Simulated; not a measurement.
# YTe, r2SCAN: a self-consistent calculation at fixed positions

Program: an electronic-structure code (development build), plane waves with its own PAW datasets. The cell is disordered. It was generated, and needn't be a real material.

## Input

Lengths are in Å, energies in eV and positions fractional. Keys for the starting density, mixing and convergence are left out.

```yaml
crystal:
  lattice:
    - [3.886777, 0.382111, 0.002576]
    - [-0.525416, 4.043626, 0.740953]
    - [0.01597, -0.065781, 3.911668]
  atoms:
    - { symbol: "Y", position: [0.437239, 0.265063, 0.448874] }
    - { symbol: Te, position: [0.940325, 0.823577, 0.06639] }
kpoints:
  mp_grid: { grid: [5, 5, 5], shift: [0.0, 0.0, 0.0] }
magnetization:
  spin_polarized: false
scf:
  occupations: { method: tetrahedron }
  lower_state_search: "off"
hamiltonian:
  pseudopotentials: { kind: paw }
  xc: r2scan
basis:
  ecutwfc: 500
```

## Result

- Free energy: -10857.0225 eV per cell, -5428.5112 eV per atom (its zero depends on the PAW datasets)
- Valence electrons: 27
- k-points at the start of the run: 63
- Spin: not polarised

Electrons near each atom are the smooth valence density's integral over a sphere (radii in Å: Y 1.40, Te 1.40). The spheres may overlap, only waves up to 11 Å⁻¹ are summed, and the values aren't ionic charges.

| Atom | Electrons |
|---|---|
| Y 1 | 8.75 |
| Te 2 | 14.20 |

Long-wave Fourier components of the smooth valence density, as its integral over the cell times exp(-iG·r), in electrons:

| h k l | d, Å | Re | Im |
|---|---|---|---|
| 0 1 0 | 4.088 | 4.64 | 3.61 |
| 1 0 0 | 3.904 | 4.51 | 1.63 |
| 0 0 1 | 3.861 | 4.15 | -6.78 |
| 0 1 1 | 3.066 | 6.16 | 11.3 |
| 1 -1 0 | 2.869 | 9.02 | -10.4 |
| 1 1 0 | 2.780 | -0.64 | 13.2 |
| 1 0 1 | 2.756 | 12.2 | 2.70 |
| 1 0 -1 | 2.734 | 10.6 | 6.45 |
| 0 1 -1 | 2.604 | 2.13 | 12.2 |
| 1 -1 -1 | 2.431 | 6.49 | 1.55 |
| 1 1 1 | 2.391 | 5.78 | 3.34 |
| 1 -1 1 | 2.192 | 0.27 | -3.74 |
| 1 1 -1 | 2.141 | -2.15 | 2.86 |
| 0 2 0 | 2.044 | -6.65 | 5.40 |

This state isn't known to be the ground state.
